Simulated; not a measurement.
# ScB2, a composed functional: a self-consistent calculation at fixed positions

Program: an electronic-structure code (development build), plane waves with its own PAW datasets. The cell is disordered. It was generated, and needn't be a real material.

## Input

Lengths are in Å, energies in eV and positions fractional. Keys for the starting density, mixing and convergence are left out.

```yaml
crystal:
  lattice:
    - [2.988063, 0.29652, -0.277772]
    - [0.103299, 3.493216, 0.071306]
    - [0.202488, -0.30381, 3.173084]
  atoms:
    - { symbol: Sc, position: [0.619268, 0.012161, 0.257526] }
    - { symbol: B, position: [0.069223, 0.227632, 0.79459] }
    - { symbol: B, position: [0.195166, 0.57946, 0.477781] }
kpoints:
  mp_grid: { grid: [6, 5, 6], shift: [0.5, 0.5, 0.0] }
magnetization:
  spin_polarized: false
scf:
  occupations: { method: fermi_dirac }
  lower_state_search: "off"
hamiltonian:
  pseudopotentials: { kind: paw }
  xc: { exchange: { b88: 0.41, slater: 0.59 }, correlation: lyp }
basis:
  ecutwfc: 420
```

## Result

- Free energy: -2396.3968 eV per cell, -798.7989 eV per atom (its zero depends on the PAW datasets)
- Energy extrapolated to zero smearing: -2396.3664 eV per cell
- Valence electrons: 17
- k-points at the start of the run: 90
- Spin: not polarised

Electrons near each atom are the smooth valence density's integral over a sphere (radii in Å: Sc 1.40, B 1.15). The spheres may overlap, only waves up to 11 Å⁻¹ are summed, and the values aren't ionic charges.

| Atom | Electrons |
|---|---|
| Sc 1 | 10.21 |
| B 2 | 2.89 |
| B 3 | 2.82 |

Long-wave Fourier components of the smooth valence density, as its integral over the cell times exp(-iG·r), in electrons:

| h k l | d, Å | Re | Im |
|---|---|---|---|
| 0 1 0 | 3.460 | 5.94 | -1.47 |
| 0 0 1 | 3.184 | -1.42 | -5.51 |
| 1 0 0 | 2.990 | -2.92 | 2.41 |
| 0 1 -1 | 2.428 | 0.03 | 4.28 |
| 1 1 0 | 2.414 | -3.53 | 3.82 |
| 0 1 1 | 2.267 | 0.96 | -5.19 |
| 1 0 -1 | 2.212 | -3.15 | -3.57 |
| 1 0 1 | 2.149 | 3.30 | 4.22 |
| 1 -1 0 | 2.136 | -3.55 | 3.74 |
| 1 1 -1 | 1.994 | -3.35 | -3.25 |
| 1 1 1 | 1.861 | 3.12 | 1.80 |
| 1 -1 1 | 1.792 | 2.35 | 2.68 |
| 1 -1 -1 | 1.756 | -1.57 | -3.02 |
| 0 2 0 | 1.730 | 3.11 | -0.69 |

This state isn't known to be the ground state.
